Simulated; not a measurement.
# Sn4Rb2, a composed functional: a self-consistent calculation at fixed positions

Program: an electronic-structure code (development build), plane waves with its own PAW datasets. The cell is a known structure type with other elements put in, at an estimated volume. It was generated, and needn't be a real material.

## Input

Lengths are in Å, energies in eV and positions fractional. Keys for the starting density, mixing and convergence are left out.

```yaml
crystal:
  lattice:
    - [0.0, 5.164164, 0.0]
    - [5.164164, 0.0, 0.0]
    - [2.582082, 2.582082, -7.979061]
  atoms:
    - { symbol: Sn, position: [0.41678, 0.41678, 0.16644] }
    - { symbol: Sn, position: [0.16678, 0.66678, 0.66644] }
    - { symbol: Sn, position: [0.33322, 0.83322, 0.33356] }
    - { symbol: Sn, position: [0.58322, 0.58322, 0.83356] }
    - { symbol: Rb, position: [0.0, 0.0, 0.0] }
    - { symbol: Rb, position: [0.75, 0.25, 0.5] }
kpoints:
  mp_grid: { grid: [4, 4, 3], shift: [0.5, 0.5, 0.5] }
magnetization:
  spin_polarized: false
scf:
  occupations: { method: fermi_dirac, width: 0.0421 }
  lower_state_search: "off"
hamiltonian:
  pseudopotentials: { kind: paw }
  xc:
    exchange: { pbe: { weight: 1.0, kappa: 1.199, mu: 0.2641 } }
    correlation: pbe
basis:
  ecutwfc: 420
```

## Result

- Free energy: -30873.4687 eV per cell, -5145.5781 eV per atom (its zero depends on the PAW datasets)
- Energy extrapolated to zero smearing: -30873.4538 eV per cell
- Valence electrons: 74
- k-points at the start of the run: 16
- Spin: not polarised

Electrons near each atom are the smooth valence density's integral over a sphere (radii in Å: Sn 1.40, Rb 1.40). The spheres may overlap, only waves up to 11 Å⁻¹ are summed, and the values aren't ionic charges.

| Atom | Electrons |
|---|---|
| Sn 1 | 12.31 |
| Sn 2 | 12.31 |
| Sn 3 | 12.31 |
| Sn 4 | 12.31 |
| Rb 5 | 7.49 |
| Rb 6 | 7.49 |

Long-wave Fourier components of the smooth valence density, as its integral over the cell times exp(-iG·r), in electrons:

| h k l | d, Å | Re | Im |
|---|---|---|---|
| 0 1 0 | 4.913 | -12.8 | 12.8 |
| 0 1 1 | 4.913 | -12.8 | -12.8 |
| 1 0 0 | 4.913 | -12.8 | -12.8 |
| 1 0 1 | 4.913 | -12.8 | 12.8 |
| 0 0 2 | 3.990 | -8.96 | 0.00 |
| 0 1 2 | 3.705 | 5.12 | -5.12 |
| 0 1 -1 | 3.705 | 5.13 | 5.13 |
| 1 0 2 | 3.705 | 5.12 | 5.12 |
| 1 0 -1 | 3.705 | 5.13 | -5.13 |
| 1 1 0 | 3.320 | 27.1 | 0.00 |
| 1 1 2 | 3.320 | 27.2 | 0.00 |
| 1 -1 1 | 3.320 | 27.2 | 0.00 |
| 1 -1 -1 | 3.320 | 27.2 | 0.00 |
| 0 1 3 | 2.715 | 16.5 | 16.5 |

This state isn't known to be the ground state.
